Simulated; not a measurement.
# Lu2Zn4, PBE: a self-consistent calculation at fixed positions

Program: an electronic-structure code (development build), plane waves with its own PAW datasets. The cell is a known structure type with other elements put in, at an estimated volume. It was generated, and needn't be a real material.

## Input

Lengths are in Å, energies in eV and positions fractional. Keys for the starting density, mixing and convergence are left out.

```yaml
crystal:
  lattice:
    - [-2.30168, 3.686816, 3.809626]
    - [4.603361, 0.0, 0.0]
    - [2.30168, 3.686816, -3.809626]
  atoms:
    - { symbol: Lu, position: [0.8003, 0.5503, 0.6997] }
    - { symbol: Lu, position: [0.1997, 0.4497, 0.3003] }
    - { symbol: Zn, position: [0.2228, 0.1641, 0.8946] }
    - { symbol: Zn, position: [0.6054, 0.1641, 0.2772] }
    - { symbol: Zn, position: [0.7772, 0.8359, 0.1054] }
    - { symbol: Zn, position: [0.3946, 0.8359, 0.7228] }
kpoints:
  mp_grid: { grid: [4, 5, 4], shift: [0.0, 0.0, 0.0] }
magnetization:
  spin_polarized: false
scf:
  occupations: { method: gaussian, width: 0.0179 }
  lower_state_search: "off"
hamiltonian:
  pseudopotentials: { kind: paw }
  xc: pbe
basis:
  ecutwfc: 420
```

## Result

- Free energy: -42742.6987 eV per cell, -7123.7831 eV per atom (its zero depends on the PAW datasets)
- Energy extrapolated to zero smearing: -42742.6985 eV per cell
- Valence electrons: 98
- k-points at the start of the run: 27
- Spin: not polarised

Electrons near each atom are the smooth valence density's integral over a sphere (radii in Å: Lu 1.40, Zn 1.40). The spheres may overlap, only waves up to 11 Å⁻¹ are summed, and the values aren't ionic charges.

| Atom | Electrons |
|---|---|
| Lu 1 | 22.70 |
| Lu 2 | 22.70 |
| Zn 3 | 11.24 |
| Zn 4 | 11.24 |
| Zn 5 | 11.24 |
| Zn 6 | 11.24 |

Long-wave Fourier components of the smooth valence density, as its integral over the cell times exp(-iG·r), in electrons:

| h k l | d, Å | Re | Im |
|---|---|---|---|
| 0 0 1 | 5.299 | -0.36 | 0.00 |
| 1 0 0 | 5.299 | 0.36 | 0.00 |
| 0 1 0 | 3.940 | -17.4 | 0.00 |
| 1 -1 -1 | 3.940 | -17.4 | 0.00 |
| 1 0 -1 | 3.810 | 13.3 | 0.00 |
| 1 0 1 | 3.687 | -10.2 | 0.00 |
| 1 1 0 | 2.727 | -29.2 | 0.00 |
| 1 -1 -2 | 2.727 | 29.2 | 0.00 |
| 2 -1 -1 | 2.727 | -29.2 | 0.00 |
| 0 1 -1 | 2.727 | 29.2 | 0.00 |
| 1 1 1 | 2.692 | 42.3 | 0.00 |
| 0 1 2 | 2.692 | 42.3 | 0.00 |
| 1 -1 1 | 2.692 | 42.3 | 0.00 |
| 2 -1 0 | 2.692 | 42.3 | 0.00 |

This state isn't known to be the ground state.
